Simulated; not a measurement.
# BaGd2CoO5, r2SCAN +U: a self-consistent calculation at fixed positions

Program: an electronic-structure code (development build), plane waves with its own PAW datasets. The cell matches entry 2002134 of the Crystallography Open Database, at 1.003 times its volume per atom.

## Input

Lengths are in Å, energies in eV and positions fractional. Keys for the starting density, mixing and convergence are left out.

```yaml
crystal:
  lattice:
    - [0.0, 5.866688, 0.0]
    - [3.774303, 0.0, 0.0]
    - [1.887151, 2.933344, -5.816631]
  atoms:
    - { symbol: Ba, position: [0.0, 0.0, 0.0] }
    - { symbol: Gd, position: [0.7033, 0.2033, 0.5934], spin: 7.0 }
    - { symbol: Gd, position: [0.2967, 0.7967, 0.4066], spin: 7.0 }
    - { symbol: Co, position: [0.5, 0.5, 0.0], spin: 3.0 }
    - { symbol: O, position: [0.5, 0.0, 0.0] }
    - { symbol: O, position: [0.109, 0.351, 0.298] }
    - { symbol: O, position: [0.593, 0.351, 0.298] }
    - { symbol: O, position: [0.891, 0.649, 0.702] }
    - { symbol: O, position: [0.407, 0.649, 0.702] }
kpoints:
  mp_grid: { grid: [4, 5, 3], shift: [0.5, 0.5, 0.5] }
magnetization:
  spin_polarized: true
scf:
  occupations: { method: fermi_dirac }
hamiltonian:
  pseudopotentials: { kind: paw }
  xc: r2scan
  hubbard:
    projectors: all-electron-ortho-atomic
    sites:
      - { species: Co, l: d, u_eff: 7.0 }
      - { species: Gd, l: f, u_eff: 2.74 }
      - { species: O, l: p, u_eff: 0.0 }
    v: [{ species: [Co, O], l: [d, p], v: 0.34, r_cut: 2.265 }]
basis:
  ecutwfc: 500
```

## Result

- Free energy: -32643.7305 eV per cell, -3627.0812 eV per atom (its zero depends on the PAW datasets)
- Energy extrapolated to zero smearing: -32643.7305 eV per cell
- Valence electrons: 93
- k-points at the start of the run: 30
- Spin: collinear
- Total spin moment of the cell: about 17.0 μB

Electrons near each atom are the smooth valence density's integral over a sphere (radii in Å: Ba 1.40, Gd 1.40, Co 1.39, O 0.95). The spheres may overlap, only waves up to 11 Å⁻¹ are summed, and the values aren't ionic charges. The spin moments are the program's own, from other spheres that don't overlap.

| Atom | Electrons | Spin moment, μB |
|---|---|---|
| Ba 1 | 7.34 | 0.00 |
| Gd 2 | 15.80 | 6.88 |
| Gd 3 | 15.80 | 6.88 |
| Co 4 | 16.79 | 2.55 |
| O 5 | 5.86 | 0.04 |
| O 6 | 5.71 | 0.00 |
| O 7 | 5.71 | 0.00 |
| O 8 | 5.71 | 0.00 |
| O 9 | 5.71 | 0.00 |

Long-wave Fourier components of the smooth valence density, as its integral over the cell times exp(-iG·r), in electrons:

| h k l | d, Å | Re | Im |
|---|---|---|---|
| 0 0 1 | 5.817 | -3.59 | 0.00 |
| 1 0 0 | 5.238 | -23.0 | 0.00 |
| 1 0 1 | 5.238 | -23.0 | 0.00 |
| 0 1 1 | 3.590 | -8.98 | 0.00 |
| 0 1 0 | 3.590 | -8.98 | 0.00 |
| 1 0 2 | 3.235 | 4.28 | 0.00 |
| 1 0 -1 | 3.235 | 4.28 | 0.00 |
| 1 1 1 | 3.174 | -9.23 | 0.00 |
| 1 -1 0 | 3.174 | -9.23 | 0.00 |
| 2 0 1 | 2.933 | 22.5 | 0.00 |
| 0 0 2 | 2.908 | 13.0 | 0.00 |
| 1 1 2 | 2.786 | 26.6 | 0.00 |
| 1 -1 -1 | 2.786 | 26.6 | 0.00 |
| 1 1 0 | 2.786 | 26.6 | 0.00 |

This state isn't known to be the ground state.
